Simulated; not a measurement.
# RbFe2O4, r2SCAN: a self-consistent calculation at fixed positions

Program: an electronic-structure code (development build), plane waves with its own PAW datasets. The cell is a known structure type with other elements put in, at an estimated volume. It was generated, and needn't be a real material.

## Input

Lengths are in Å, energies in eV and positions fractional. Keys for the starting density, mixing and convergence are left out.

```yaml
crystal:
  lattice:
    - [3.737436, 0.0, 0.0]
    - [-1.868718, 3.236717, 0.0]
    - [-1.868718, 1.078902, 9.034027]
  atoms:
    - { symbol: Rb, position: [0.0, 0.0, 0.0] }
    - { symbol: Fe, position: [0.215, 0.785, 0.645] }
    - { symbol: Fe, position: [0.785, 0.215, 0.355] }
    - { symbol: O, position: [0.2925, 0.7075, 0.8775] }
    - { symbol: O, position: [0.7075, 0.2925, 0.1225] }
    - { symbol: O, position: [0.1292, 0.8708, 0.3876] }
    - { symbol: O, position: [0.8708, 0.1292, 0.6124] }
kpoints:
  mp_grid: { grid: [6, 6, 2], shift: [0.0, 0.0, 0.0] }
magnetization:
  spin_polarized: false
scf:
  occupations: { method: cold, width: 0.013 }
  lower_state_search: "off"
hamiltonian:
  pseudopotentials: { kind: paw }
  xc: r2scan
basis:
  ecutwfc: 500
```

## Result

- Free energy: -14512.6294 eV per cell, -2073.2328 eV per atom (its zero depends on the PAW datasets)
- Energy extrapolated to zero smearing: -14512.6293 eV per cell
- Valence electrons: 65
- k-points at the start of the run: 26
- Spin: not polarised

Electrons near each atom are the smooth valence density's integral over a sphere (radii in Å: Rb 1.40, Fe 1.40, O 0.95). The spheres may overlap, only waves up to 11 Å⁻¹ are summed, and the values aren't ionic charges.

| Atom | Electrons |
|---|---|
| Rb 1 | 7.67 |
| Fe 2 | 15.07 |
| Fe 3 | 15.07 |
| O 4 | 5.45 |
| O 5 | 5.45 |
| O 6 | 5.49 |
| O 7 | 5.49 |

Long-wave Fourier components of the smooth valence density, as its integral over the cell times exp(-iG·r), in electrons:

| h k l | d, Å | Re | Im |
|---|---|---|---|
| 0 0 1 | 9.034 | -10.9 | 0.00 |
| 0 0 2 | 4.517 | 1.56 | 0.00 |
| 0 1 0 | 3.214 | 13.7 | 0.00 |
| 1 -1 -1 | 3.214 | 13.7 | 0.00 |
| 1 0 0 | 3.214 | 13.7 | 0.00 |
| 0 1 1 | 3.148 | -24.9 | 0.00 |
| 1 -1 0 | 3.148 | -24.9 | 0.00 |
| 1 0 -1 | 3.148 | -24.9 | 0.00 |
| 0 0 3 | 3.011 | 23.3 | 0.00 |
| 0 1 -1 | 2.921 | 13.7 | 0.00 |
| 1 0 1 | 2.921 | 13.7 | 0.00 |
| 1 -1 -2 | 2.921 | 13.7 | 0.00 |
| 0 1 2 | 2.779 | 9.69 | 0.00 |
| 1 0 -2 | 2.779 | 9.69 | 0.00 |

This state isn't known to be the ground state.
